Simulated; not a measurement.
# V2O4Li2, r2SCAN +U: a self-consistent calculation at fixed positions

Program: an electronic-structure code (development build), plane waves with its own PAW datasets. The cell matches entry 1529719 of the Crystallography Open Database, at 1.033 times its volume per atom.

## Input

Lengths are in Å, energies in eV and positions fractional. Keys for the starting density, mixing and convergence are left out.

```yaml
crystal:
  lattice:
    - [5.73641, 0.0, 0.0]
    - [-1.434103, 2.483945, 0.0]
    - [-1.434103, 0.827982, 4.97811]
  atoms:
    - { symbol: V, position: [0.25, 0.5, 0.5], spin: 2.0 }
    - { symbol: V, position: [0.75, 0.5, 0.5], spin: -2.0 }
    - { symbol: O, position: [0.1209, 0.7582, 0.7254] }
    - { symbol: O, position: [0.6209, 0.7582, 0.7254] }
    - { symbol: O, position: [0.3791, 0.2418, 0.2746] }
    - { symbol: O, position: [0.8791, 0.2418, 0.2746] }
    - { symbol: Li, position: [0.0, 0.0, 0.0] }
    - { symbol: Li, position: [0.5, 0.0, 0.0] }
kpoints:
  mp_grid: { grid: [4, 7, 4], shift: [0.5, 0.5, 0.0] }
magnetization:
  spin_polarized: true
scf:
  occupations: { method: fermi_dirac }
hamiltonian:
  pseudopotentials: { kind: paw }
  xc: r2scan
  hubbard:
    projectors: all-electron-ortho-atomic
    sites: [{ species: V, l: d, u_eff: 5.52 }, { species: O, l: p, u_eff: 0.0 }]
    v: [{ species: [V, O], l: [d, p], v: 0.94, r_cut: 2.4 }]
basis:
  ecutwfc: 500
```

## Result

- Free energy: -8523.8626 eV per cell, -1065.4828 eV per atom (its zero depends on the PAW datasets)
- Energy extrapolated to zero smearing: -8523.8626 eV per cell
- Valence electrons: 56
- k-points at the start of the run: 56
- Spin: collinear
- Total spin moment of the cell: about 0.0 μB

Electrons near each atom are the smooth valence density's integral over a sphere (radii in Å: V 1.40, O 0.95, Li 1.40). The spheres may overlap, only waves up to 11 Å⁻¹ are summed, and the values aren't ionic charges. The spin moments are the program's own, from other spheres that don't overlap.

| Atom | Electrons | Spin moment, μB |
|---|---|---|
| V 1 | 13.00 | 1.54 |
| V 2 | 13.00 | -1.54 |
| O 3 | 5.84 | 0.00 |
| O 4 | 5.84 | 0.00 |
| O 5 | 5.84 | 0.00 |
| O 6 | 5.84 | 0.00 |
| Li 7 | 3.24 | 0.00 |
| Li 8 | 3.24 | 0.00 |

Long-wave Fourier components of the smooth valence density, as its integral over the cell times exp(-iG·r), in electrons:

| h k l | d, Å | Re | Im |
|---|---|---|---|
| 0 0 1 | 4.978 | -19.9 | 0.00 |
| 0 0 2 | 2.489 | 2.73 | 0.00 |
| 0 1 0 | 2.450 | -9.85 | 0.00 |
| 2 -1 -1 | 2.450 | -9.85 | 0.00 |
| 2 0 0 | 2.450 | -9.78 | 0.00 |
| 0 1 1 | 2.357 | 1.95 | 0.00 |
| 2 -1 0 | 2.357 | 1.95 | 0.00 |
| 2 0 -1 | 2.357 | 1.92 | 0.00 |
| 0 1 -1 | 2.068 | 27.6 | 0.00 |
| 2 -1 -2 | 2.068 | 27.6 | 0.00 |
| 2 0 1 | 2.068 | 27.5 | 0.00 |
| 0 1 2 | 1.910 | -5.12 | 0.00 |
| 2 -1 1 | 1.910 | -5.12 | 0.00 |
| 2 0 -2 | 1.910 | -5.10 | 0.00 |

This state isn't known to be the ground state.
